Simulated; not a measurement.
# B2O6Li2Cd2, PBE: a self-consistent calculation at fixed positions

Program: an electronic-structure code (development build), plane waves with its own PAW datasets. The cell is strained, with displaced atoms. It was generated, and needn't be a real material.

## Input

Lengths are in Å, energies in eV and positions fractional. Keys for the starting density, mixing and convergence are left out.

```yaml
crystal:
  lattice:
    - [1.956913, 4.150384, 2.628107]
    - [6.150248, -0.078436, 0.023522]
    - [-0.055073, 0.095393, -5.180643]
  atoms:
    - { symbol: B, position: [0.166945, 0.741129, 0.92094] }
    - { symbol: B, position: [0.796296, 0.269759, 0.053745] }
    - { symbol: O, position: [0.38656, 0.825894, 0.866553] }
    - { symbol: O, position: [0.625018, 0.190397, 0.150418] }
    - { symbol: O, position: [0.246365, 0.707162, 0.236895] }
    - { symbol: O, position: [0.721272, 0.292228, 0.78576] }
    - { symbol: Li, position: [0.447539, 0.3353, 0.365655] }
    - { symbol: Li, position: [0.535113, 0.673258, 0.615886] }
    - { symbol: Cd, position: [0.149767, 0.229045, 0.741045] }
    - { symbol: Cd, position: [0.845815, 0.747221, 0.267614] }
    - { symbol: O, position: [0.042437, 0.319206, 0.280604] }
    - { symbol: O, position: [0.959331, 0.686073, 0.713665] }
kpoints:
  mp_grid: { grid: [4, 3, 4], shift: [0.0, 0.5, 0.0] }
magnetization:
  spin_polarized: false
scf:
  occupations: { method: methfessel_paxton, width: 0.0293 }
  lower_state_search: "off"
hamiltonian:
  pseudopotentials: { kind: paw }
  xc: pbe
basis:
  ecutwfc: 420
```

## Result

- Free energy: -20642.0145 eV per cell, -1720.1679 eV per atom (its zero depends on the PAW datasets)
- Energy extrapolated to zero smearing: -20642.0145 eV per cell
- Valence electrons: 88
- k-points at the start of the run: 26
- Spin: not polarised

Electrons near each atom are the smooth valence density's integral over a sphere (radii in Å: B 1.15, O 0.95, Li 1.40, Cd 1.40). The spheres may overlap, only waves up to 11 Å⁻¹ are summed, and the values aren't ionic charges.

| Atom | Electrons |
|---|---|
| B 1 | 4.91 |
| B 2 | 5.70 |
| O 3 | 5.73 |
| O 4 | 5.80 |
| O 5 | 5.82 |
| O 6 | 5.99 |
| Li 7 | 3.87 |
| Li 8 | 3.87 |
| Cd 9 | 18.67 |
| Cd 10 | 18.84 |
| O 11 | 5.83 |
| O 12 | 5.98 |

Long-wave Fourier components of the smooth valence density, as its integral over the cell times exp(-iG·r), in electrons:

| h k l | d, Å | Re | Im |
|---|---|---|---|
| 0 1 0 | 5.620 | -3.70 | 0.00 |
| 0 0 1 | 4.438 | 3.61 | -0.47 |
| 1 0 -1 | 4.394 | -23.8 | 0.50 |
| 1 1 0 | 4.322 | -13.8 | -0.99 |
| 1 0 0 | 4.222 | 17.2 | 0.32 |
| 1 1 -1 | 3.919 | -14.3 | -2.11 |
| 0 1 1 | 3.876 | 24.2 | 1.14 |
| 0 1 -1 | 3.189 | -14.3 | -4.25 |
| 1 -1 -1 | 3.134 | -5.58 | -1.47 |
| 1 2 0 | 2.958 | -15.2 | -4.48 |
| 1 -1 0 | 2.863 | 4.79 | -2.43 |
| 0 2 0 | 2.810 | -48.3 | -2.80 |
| 1 2 -1 | 2.656 | 9.12 | 2.35 |
| 1 1 1 | 2.640 | 24.9 | 0.43 |

This state isn't known to be the ground state.
